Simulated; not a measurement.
# B3O6NaSr4, PBE: a self-consistent calculation at fixed positions

Program: an electronic-structure code (development build), plane waves with its own PAW datasets. The cell is a known structure type with other elements put in, then strained and with its atoms displaced. It was generated, and needn't be a real material.

## Input

Lengths are in Å, energies in eV and positions fractional. Keys for the starting density, mixing and convergence are left out.

```yaml
crystal:
  lattice:
    - [-3.842844, 3.810506, 3.826093]
    - [3.843901, -3.847819, 3.864464]
    - [3.840627, 3.845602, -3.863406]
  atoms:
    - { symbol: B, position: [0.006248, 0.490233, 0.490741] }
    - { symbol: B, position: [0.511543, 0.010698, 0.511153] }
    - { symbol: B, position: [0.489867, 0.507251, 0.000477] }
    - { symbol: O, position: [0.004991, 0.314295, 0.326763] }
    - { symbol: O, position: [0.329335, 0.006986, 0.335415] }
    - { symbol: O, position: [0.004195, 0.69423, 0.675975] }
    - { symbol: O, position: [0.661628, 0.991292, 0.673185] }
    - { symbol: O, position: [0.332677, 0.328393, 0.999126] }
    - { symbol: O, position: [0.669746, 0.663567, 0.9993] }
    - { symbol: Na, position: [0.985927, 0.003543, 0.984842] }
    - { symbol: Sr, position: [0.491832, 0.501507, 0.491639] }
    - { symbol: Sr, position: [0.500122, 0.000581, 0.004271] }
    - { symbol: Sr, position: [0.006385, 0.996444, 0.507772] }
    - { symbol: Sr, position: [0.00198, 0.504865, 0.007512] }
kpoints:
  mp_grid: { grid: [4, 4, 4], shift: [0.0, 0.0, 0.5] }
magnetization:
  spin_polarized: false
scf:
  occupations: { method: fermi_dirac }
  lower_state_search: "off"
hamiltonian:
  pseudopotentials: { kind: paw }
  xc: pbe
basis:
  ecutwfc: 420
```

## Result

- Free energy: -19542.3895 eV per cell, -1395.8850 eV per atom (its zero depends on the PAW datasets)
- Energy extrapolated to zero smearing: -19542.2404 eV per cell
- Valence electrons: 94
- k-points at the start of the run: 32
- Spin: not polarised

Electrons near each atom are the smooth valence density's integral over a sphere (radii in Å: B 1.15, O 0.95, Na 1.40, Sr 1.40). The spheres may overlap, only waves up to 11 Å⁻¹ are summed, and the values aren't ionic charges.

| Atom | Electrons |
|---|---|
| B 1 | 4.10 |
| B 2 | 4.77 |
| B 3 | 4.95 |
| O 4 | 5.87 |
| O 5 | 5.81 |
| O 6 | 5.69 |
| O 7 | 5.90 |
| O 8 | 5.88 |
| O 9 | 5.86 |
| Na 10 | 8.35 |
| Sr 11 | 8.07 |
| Sr 12 | 8.07 |
| Sr 13 | 8.07 |
| Sr 14 | 8.07 |

Long-wave Fourier components of the smooth valence density, as its integral over the cell times exp(-iG·r), in electrons:

| h k l | d, Å | Re | Im |
|---|---|---|---|
| 0 1 -1 | 5.452 | 6.13 | -2.11 |
| 0 1 0 | 5.437 | 6.92 | 0.22 |
| 1 0 -1 | 5.435 | 6.06 | 0.63 |
| 1 -1 0 | 5.425 | 7.24 | 0.73 |
| 0 0 1 | 5.422 | 6.03 | 0.46 |
| 1 0 0 | 5.399 | 5.64 | -0.59 |
| 1 1 -1 | 3.845 | 3.47 | -0.64 |
| 1 -1 -1 | 3.842 | 2.06 | -0.25 |
| 1 -1 1 | 3.828 | 3.13 | 1.44 |
| 0 2 -1 | 3.148 | -5.32 | -1.46 |
| 1 1 -2 | 3.147 | -8.06 | -1.21 |
| 1 -2 0 | 3.142 | -9.61 | -0.21 |
| 1 -2 1 | 3.141 | -7.10 | 3.05 |
| 1 0 -2 | 3.140 | -8.83 | -0.60 |

This state isn't known to be the ground state.
